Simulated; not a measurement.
# MgTl, r2SCAN: a self-consistent calculation at fixed positions

Program: an electronic-structure code (development build), plane waves with its own PAW datasets. The cell matches entry 1523145 of the Crystallography Open Database, at 1.026 times its volume per atom.

## Input

Lengths are in Å, energies in eV and positions fractional. Keys for the starting density, mixing and convergence are left out.

```yaml
crystal:
  lattice:
    - [3.666562, 0.0, 0.0]
    - [0.0, 3.666562, 0.0]
    - [0.0, 0.0, 3.666562]
  atoms:
    - { symbol: Mg, position: [0.0, 0.0, 0.0] }
    - { symbol: Tl, position: [0.5, 0.5, 0.5] }
kpoints:
  mp_grid: { grid: [5, 5, 5], shift: [0.5, 0.5, 0.5] }
magnetization:
  spin_polarized: false
scf:
  occupations: { method: fermi_dirac, width: 0.0528 }
  lower_state_search: "off"
hamiltonian:
  pseudopotentials: { kind: paw }
  xc: r2scan
basis:
  ecutwfc: 500
```

## Result

- Free energy: -13385.0862 eV per cell, -6692.5431 eV per atom (its zero depends on the PAW datasets)
- Energy extrapolated to zero smearing: -13385.0786 eV per cell
- Valence electrons: 23
- k-points at the start of the run: 10
- Spin: not polarised

Electrons near each atom are the smooth valence density's integral over a sphere (radii in Å: Mg 1.40, Tl 1.40). The spheres may overlap, only waves up to 11 Å⁻¹ are summed, and the values aren't ionic charges.

| Atom | Electrons |
|---|---|
| Mg 1 | 8.75 |
| Tl 2 | 11.34 |

Long-wave Fourier components of the smooth valence density, as its integral over the cell times exp(-iG·r), in electrons:

| h k l | d, Å | Re | Im |
|---|---|---|---|
| 0 0 1 | 3.667 | -0.74 | 0.00 |
| 0 1 0 | 3.667 | -0.74 | 0.00 |
| 1 0 0 | 3.667 | -0.74 | 0.00 |
| 0 1 1 | 2.593 | 12.3 | 0.00 |
| 0 1 -1 | 2.593 | 12.3 | 0.00 |
| 1 0 1 | 2.593 | 12.3 | 0.00 |
| 1 0 -1 | 2.593 | 12.3 | 0.00 |
| 1 1 0 | 2.593 | 12.3 | 0.00 |
| 1 -1 0 | 2.593 | 12.3 | 0.00 |
| 1 1 1 | 2.117 | 1.75 | 0.00 |
| 1 1 -1 | 2.117 | 1.75 | 0.00 |
| 1 -1 1 | 2.117 | 1.75 | 0.00 |
| 1 -1 -1 | 2.117 | 1.75 | 0.00 |
| 0 0 2 | 1.833 | 8.64 | 0.00 |

This state isn't known to be the ground state.
